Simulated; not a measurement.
# Ba2Ti2O6, PBE +U: a self-consistent calculation at fixed positions

Program: an electronic-structure code (development build), plane waves with its own PAW datasets. The cell matches entry 9016084 of the Crystallography Open Database, at 1.003 times its volume per atom.

## Input

Lengths are in Å, energies in eV and positions fractional. Keys for the starting density, mixing and convergence are left out.

```yaml
crystal:
  lattice:
    - [-3.98756057, 0.0, 0.0]
    - [0.0, -2.83951425, 2.84827185]
    - [0.0, 5.67902849, 5.69654369]
  atoms:
    - { symbol: Ba, position: [0.0, 0.0, 0.0] }
    - { symbol: Ba, position: [0.0, 0.0, 0.5] }
    - { symbol: Ti, position: [0.5, 0.5079, 0.25395] }
    - { symbol: Ti, position: [0.5, 0.5079, 0.75395] }
    - { symbol: O, position: [0.0, 0.4921, 0.24605] }
    - { symbol: O, position: [0.0, 0.4921, 0.74605] }
    - { symbol: O, position: [0.5, 0.99371, 0.251255] }
    - { symbol: O, position: [0.5, 0.99371, 0.751255] }
    - { symbol: O, position: [0.5, 0.50251, 0.496855] }
    - { symbol: O, position: [0.5, 0.50251, 0.996855] }
kpoints:
  mp_grid: { grid: [5, 5, 3], shift: [0.0, 0.0, 0.5] }
magnetization:
  spin_polarized: true
scf:
  occupations: { method: gaussian, width: 0.02 }
hamiltonian:
  pseudopotentials: { kind: paw }
  xc: pbe
  hubbard:
    projectors: all-electron-ortho-atomic
    sites: [{ species: Ti, l: d, u_eff: 2.52 }]
basis:
  ecutwfc: 420
```

## Result

- Free energy: -20314.7196 eV per cell, -2031.4720 eV per atom (its zero depends on the PAW datasets)
- Energy extrapolated to zero smearing: -20314.7196 eV per cell
- Valence electrons: 80
- k-points at the start of the run: 24
- Spin: collinear, with every site's spin moment under 0.01 μB

Electrons near each atom are the smooth valence density's integral over a sphere (radii in Å: Ba 1.40, Ti 1.40, O 0.95). The spheres may overlap, only waves up to 11 Å⁻¹ are summed, and the values aren't ionic charges.

| Atom | Electrons |
|---|---|
| Ba 1 | 7.45 |
| Ba 2 | 7.45 |
| Ti 3 | 11.62 |
| Ti 4 | 11.62 |
| O 5 | 5.72 |
| O 6 | 5.72 |
| O 7 | 5.71 |
| O 8 | 5.71 |
| O 9 | 5.71 |
| O 10 | 5.71 |

Long-wave Fourier components of the smooth valence density, as its integral over the cell times exp(-iG·r), in electrons:

| h k l | d, Å | Re | Im |
|---|---|---|---|
| 0 1 0 | 4.022 | -16.9 | 0.93 |
| 0 0 2 | 4.022 | -16.9 | 0.93 |
| 1 0 0 | 3.988 | -17.0 | 0.00 |
| 0 1 2 | 2.848 | 11.0 | -0.95 |
| 0 1 -2 | 2.840 | 11.1 | 0.00 |
| 1 1 0 | 2.832 | 11.0 | -1.62 |
| 1 -1 0 | 2.832 | 11.0 | 1.62 |
| 1 0 2 | 2.832 | 11.0 | -1.62 |
| 1 0 -2 | 2.832 | 11.0 | 1.62 |
| 1 1 2 | 2.318 | 14.3 | 2.23 |
| 1 -1 -2 | 2.318 | 14.3 | -2.23 |
| 1 1 -2 | 2.313 | 14.2 | 0.00 |
| 1 -1 2 | 2.313 | 14.2 | 0.00 |
| 0 2 0 | 2.011 | 29.8 | -0.02 |

This state isn't known to be the ground state.
